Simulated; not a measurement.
# Ba2Al2Ge2H2, r2SCAN: a self-consistent calculation at fixed positions

Program: an electronic-structure code (development build), plane waves with its own PAW datasets. The cell is a known structure type with other elements put in, at an estimated volume, with no exact symmetry. It was generated, and needn't be a real material.

## Input

Lengths are in Å, energies in eV and positions fractional. Keys for the starting density, mixing and convergence are left out.

```yaml
crystal:
  lattice:
    - [2.11874027, 3.67052363, -5.0057434]
    - [-2.24231533, 3.91331685, 0.12367839]
    - [2.02649412, 3.96015922, 5.17626015]
  atoms:
    - { symbol: Ba, position: [0.006864, 0.991273, 0.996866] }
    - { symbol: Ba, position: [0.512523, 0.971218, 0.519015] }
    - { symbol: Al, position: [0.064726, 0.6748, 0.601715] }
    - { symbol: Al, position: [0.57512, 0.667994, 0.109378] }
    - { symbol: Ge, position: [0.430899, 0.371532, 0.881852] }
    - { symbol: Ge, position: [0.944922, 0.315897, 0.398047] }
    - { symbol: H, position: [0.391716, 0.658735, 0.271926] }
    - { symbol: H, position: [0.894173, 0.652497, 0.772214] }
kpoints:
  mp_grid: { grid: [3, 5, 3], shift: [0.5, 0.0, 0.0] }
magnetization:
  spin_polarized: false
scf:
  occupations: { method: fermi_dirac }
  lower_state_search: "off"
hamiltonian:
  pseudopotentials: { kind: paw }
  xc: r2scan
basis:
  ecutwfc: 500
```

## Result

- Free energy: -21652.0939 eV per cell, -2706.5117 eV per atom (its zero depends on the PAW datasets)
- Energy extrapolated to zero smearing: -21652.0929 eV per cell
- Valence electrons: 56
- k-points at the start of the run: 23
- Spin: not polarised

Electrons near each atom are the smooth valence density's integral over a sphere (radii in Å: Ba 1.40, Al 1.40, Ge 1.40, H 0.66). The spheres may overlap, only waves up to 11 Å⁻¹ are summed, and the values aren't ionic charges.

| Atom | Electrons |
|---|---|
| Ba 1 | 7.40 |
| Ba 2 | 7.42 |
| Al 3 | 2.21 |
| Al 4 | 2.11 |
| Ge 5 | 13.07 |
| Ge 6 | 13.09 |
| H 7 | 0.69 |
| H 8 | 0.71 |

Long-wave Fourier components of the smooth valence density, as its integral over the cell times exp(-iG·r), in electrons:

| h k l | d, Å | Re | Im |
|---|---|---|---|
| 0 0 1 | 6.014 | -0.83 | 1.94 |
| 1 0 0 | 5.943 | 0.48 | -0.68 |
| 1 0 -1 | 5.085 | -12.1 | 5.07 |
| 0 1 1 | 4.208 | -2.82 | -0.25 |
| 1 1 0 | 4.035 | 2.89 | -1.08 |
| 1 1 1 | 3.857 | -2.53 | 16.3 |
| 0 1 0 | 3.836 | -4.36 | -13.8 |
| 1 0 1 | 3.695 | -2.62 | -17.1 |
| 0 1 2 | 3.157 | 23.2 | -14.6 |
| 1 -1 -1 | 3.125 | 11.6 | -19.0 |
| 1 0 -2 | 3.096 | 1.00 | -0.24 |
| 2 0 -1 | 3.067 | -0.10 | 0.40 |
| 0 0 2 | 3.007 | 9.07 | 17.8 |
| 1 1 -1 | 3.003 | 22.6 | 13.5 |

This state isn't known to be the ground state.
